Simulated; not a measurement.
# IrCs2F6, PBEsol +U with spin-orbit coupling: a self-consistent calculation at fixed positions

Program: an electronic-structure code (development build), plane waves with its own PAW datasets. The cell is a known structure type with other elements put in, at an estimated volume. It was generated, and needn't be a real material.

## Input

Lengths are in Å, energies in eV and positions fractional. Keys for the starting density, mixing and convergence are left out.

```yaml
crystal:
  lattice:
    - [0.0, 4.50628472, 4.50628472]
    - [4.50628472, 0.0, 4.50628472]
    - [4.50628472, 4.50628472, 0.0]
  atoms:
    - { symbol: Ir, position: [0.0, 0.0, 0.0] }
    - { symbol: Cs, position: [0.25, 0.25, 0.25] }
    - { symbol: Cs, position: [0.75, 0.75, 0.75] }
    - { symbol: F, position: [0.788565353, 0.211434647, 0.211434647] }
    - { symbol: F, position: [0.211434647, 0.788565353, 0.788565353] }
    - { symbol: F, position: [0.211434647, 0.788565353, 0.211434647] }
    - { symbol: F, position: [0.788565353, 0.211434647, 0.788565353] }
    - { symbol: F, position: [0.211434647, 0.211434647, 0.788565353] }
    - { symbol: F, position: [0.788565353, 0.788565353, 0.211434647] }
kpoints:
  mp_grid: { grid: [4, 4, 4], shift: [0.0, 0.0, 0.0] }
magnetization:
  noncollinear: true
  spin_orbit: true
scf:
  occupations: { method: gaussian, width: 0.0113 }
hamiltonian:
  pseudopotentials: { kind: paw_fr }
  xc: pbesol
  hubbard:
    projectors: all-electron-ortho-atomic
    sites: [{ species: Ir, l: d, u_eff: 3.15 }]
basis:
  ecutwfc: 420
```

## Result

- Free energy: -27814.0142 eV per cell, -3090.4460 eV per atom (its zero depends on the PAW datasets)
- Energy extrapolated to zero smearing: -27814.0110 eV per cell
- Valence electrons: 77
- k-points at the start of the run: 8
- Spin: spinor wavefunctions, with every site's spin moment under 0.01 μB

Electrons near each atom are the smooth valence density's integral over a sphere (radii in Å: Ir 1.40, Cs 1.40, F 0.96). The spheres may overlap, only waves up to 11 Å⁻¹ are summed, and the values aren't ionic charges.

| Atom | Electrons |
|---|---|
| Ir 1 | 16.93 |
| Cs 2 | 6.68 |
| Cs 3 | 6.68 |
| F 4 | 6.73 |
| F 5 | 6.73 |
| F 6 | 6.73 |
| F 7 | 6.73 |
| F 8 | 6.73 |
| F 9 | 6.73 |

Eigenvalues of the Hubbard occupation matrices (spin and orbital together):

- Ir 1 5d: 0.37 0.37 0.37 0.37 0.68 0.68 0.99 0.99 0.99 0.99

Long-wave Fourier components of the smooth valence density, as the integral over the cell of the density times exp(-iG·r), in electrons:

| h k l | d, Å | Re | Im |
|---|---|---|---|
| 0 0 1 | 5.203 | 23.0 | 0.00 |
| 0 1 0 | 5.203 | 23.0 | 0.00 |
| 1 0 0 | 5.203 | 23.0 | 0.00 |
| 1 1 1 | 5.203 | 23.0 | 0.00 |
| 0 1 1 | 4.506 | 16.4 | 0.00 |
| 1 0 1 | 4.506 | 16.4 | 0.00 |
| 1 1 0 | 4.506 | 16.4 | 0.00 |
| 0 1 -1 | 3.186 | 8.29 | 0.00 |
| 1 0 -1 | 3.186 | 8.29 | 0.00 |
| 1 1 2 | 3.186 | 8.29 | 0.00 |
| 1 -1 0 | 3.186 | 8.29 | 0.00 |
| 1 2 1 | 3.186 | 8.29 | 0.00 |
| 2 1 1 | 3.186 | 8.29 | 0.00 |
| 0 1 2 | 2.717 | 6.88 | 0.00 |

A later search on this cell and these settings reached a state 54 meV per atom lower, so the state above isn't the ground state.
